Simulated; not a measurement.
# B2S2O2, a composed functional: a self-consistent calculation at fixed positions

Program: an electronic-structure code (development build), plane waves with its own PAW datasets. The cell is a known structure type with other elements put in, at an estimated volume, with no exact symmetry. It was generated, and needn't be a real material.

## Input

Lengths are in Å, energies in eV and positions fractional. Keys for the starting density, mixing and convergence are left out.

```yaml
crystal:
  lattice:
    - [3.31013896, -0.00808129, 0.02340052]
    - [-0.00808129, 3.19369823, -0.05890508]
    - [0.04088777, -0.10292352, 5.67812685]
  atoms:
    - { symbol: B, position: [0.245117, 0.258587, 0.194864] }
    - { symbol: B, position: [0.754104, 0.770546, 0.835318] }
    - { symbol: S, position: [0.275494, 0.252986, 0.636116] }
    - { symbol: S, position: [0.756663, 0.750904, 0.363494] }
    - { symbol: O, position: [0.75892, 0.249836, 0.995136] }
    - { symbol: O, position: [0.218363, 0.754051, 0.029002] }
kpoints:
  mp_grid: { grid: [5, 6, 3], shift: [0.5, 0.5, 0.5] }
magnetization:
  spin_polarized: false
scf:
  occupations: { method: fermi_dirac, width: 0.0479 }
  lower_state_search: "off"
hamiltonian:
  pseudopotentials: { kind: paw }
  xc: { exchange: { b88: 0.32, slater: 0.68 }, correlation: pbe }
basis:
  ecutwfc: 420
```

## Result

- Free energy: -3137.3536 eV per cell, -522.8923 eV per atom (its zero depends on the PAW datasets)
- Energy extrapolated to zero smearing: -3137.3404 eV per cell
- Valence electrons: 30
- k-points at the start of the run: 45
- Spin: not polarised

Electrons near each atom are the smooth valence density's integral over a sphere (radii in Å: B 1.15, S 1.32, O 0.95). The spheres may overlap, only waves up to 11 Å⁻¹ are summed, and the values aren't ionic charges.

| Atom | Electrons |
|---|---|
| B 1 | 2.37 |
| B 2 | 2.39 |
| S 3 | 5.06 |
| S 4 | 5.10 |
| O 5 | 5.57 |
| O 6 | 5.56 |

Long-wave Fourier components of the smooth valence density, as its integral over the cell times exp(-iG·r), in electrons:

| h k l | d, Å | Re | Im |
|---|---|---|---|
| 0 0 1 | 5.675 | 6.61 | -1.01 |
| 1 0 0 | 3.310 | 0.89 | 0.13 |
| 0 1 0 | 3.192 | 0.17 | -0.03 |
| 1 0 1 | 2.877 | 1.94 | -0.19 |
| 1 0 -1 | 2.842 | 0.53 | 0.81 |
| 0 0 2 | 2.837 | 6.16 | -0.98 |
| 0 1 -1 | 2.827 | -2.25 | -0.02 |
| 0 1 1 | 2.740 | 2.51 | 0.20 |
| 1 -1 0 | 2.303 | -3.18 | -0.68 |
| 1 1 0 | 2.292 | 3.25 | 0.80 |
| 1 0 2 | 2.169 | -3.38 | 0.41 |
| 1 -1 1 | 2.161 | -7.42 | 0.06 |
| 0 1 -2 | 2.160 | 1.54 | -0.15 |
| 1 0 -2 | 2.139 | 4.87 | 0.36 |

This state isn't known to be the ground state.
